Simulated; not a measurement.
# LaFeSn3, PBE: a self-consistent calculation at fixed positions

Program: an electronic-structure code (development build), plane waves with its own PAW datasets. The cell is a known structure type with other elements put in, then strained and with its atoms displaced. It was generated, and needn't be a real material.

## Input

Lengths are in Å, energies in eV and positions fractional. Keys for the starting density, mixing and convergence are left out.

```yaml
crystal:
  lattice:
    - [0.000333, 4.724086, -6.9e-05]
    - [4.724281, 0.000333, 0.000292]
    - [2.361973, 2.362288, -5.394102]
  atoms:
    - { symbol: La, position: [0.955588, 0.970525, 0.069415] }
    - { symbol: Fe, position: [0.663972, 0.631784, 0.680933] }
    - { symbol: Sn, position: [0.435369, 0.470359, 0.108313] }
    - { symbol: Sn, position: [0.80031, 0.286004, 0.495337] }
    - { symbol: Sn, position: [0.269493, 0.803432, 0.401708] }
kpoints:
  mp_grid: { grid: [4, 4, 4], shift: [0.0, 0.0, 0.5] }
magnetization:
  spin_polarized: false
scf:
  occupations: { method: fermi_dirac }
  lower_state_search: "off"
hamiltonian:
  pseudopotentials: { kind: paw }
  xc: pbe
basis:
  ecutwfc: 420
```

## Result

- Free energy: -28802.8479 eV per cell, -5760.5696 eV per atom (its zero depends on the PAW datasets)
- Energy extrapolated to zero smearing: -28802.7852 eV per cell
- Valence electrons: 69
- k-points at the start of the run: 32
- Spin: not polarised

Electrons near each atom are the smooth valence density's integral over a sphere (radii in Å: La 1.40, Fe 1.40, Sn 1.40). The spheres may overlap, only waves up to 11 Å⁻¹ are summed, and the values aren't ionic charges.

| Atom | Electrons |
|---|---|
| La 1 | 8.30 |
| Fe 2 | 15.86 |
| Sn 3 | 12.55 |
| Sn 4 | 12.43 |
| Sn 5 | 12.46 |

Long-wave Fourier components of the smooth valence density, as its integral over the cell times exp(-iG·r), in electrons:

| h k l | d, Å | Re | Im |
|---|---|---|---|
| 0 0 1 | 5.394 | -11.0 | -4.52 |
| 0 1 0 | 4.328 | -12.1 | 8.98 |
| 1 0 1 | 4.327 | -19.3 | -10.3 |
| 1 0 0 | 4.327 | -8.46 | 8.87 |
| 0 1 1 | 4.327 | -3.23 | -9.01 |
| 1 1 1 | 3.341 | 9.03 | 4.10 |
| 1 -1 0 | 3.340 | 7.69 | -1.19 |
| 0 1 -1 | 2.862 | 4.04 | 2.65 |
| 1 0 2 | 2.861 | 18.4 | 6.64 |
| 1 0 -1 | 2.861 | 12.8 | -4.95 |
| 0 1 2 | 2.861 | 3.47 | 2.50 |
| 1 1 0 | 2.840 | 20.1 | -12.1 |
| 1 1 2 | 2.840 | 15.1 | 4.23 |
| 1 -1 1 | 2.840 | 20.7 | 11.4 |

This state isn't known to be the ground state.
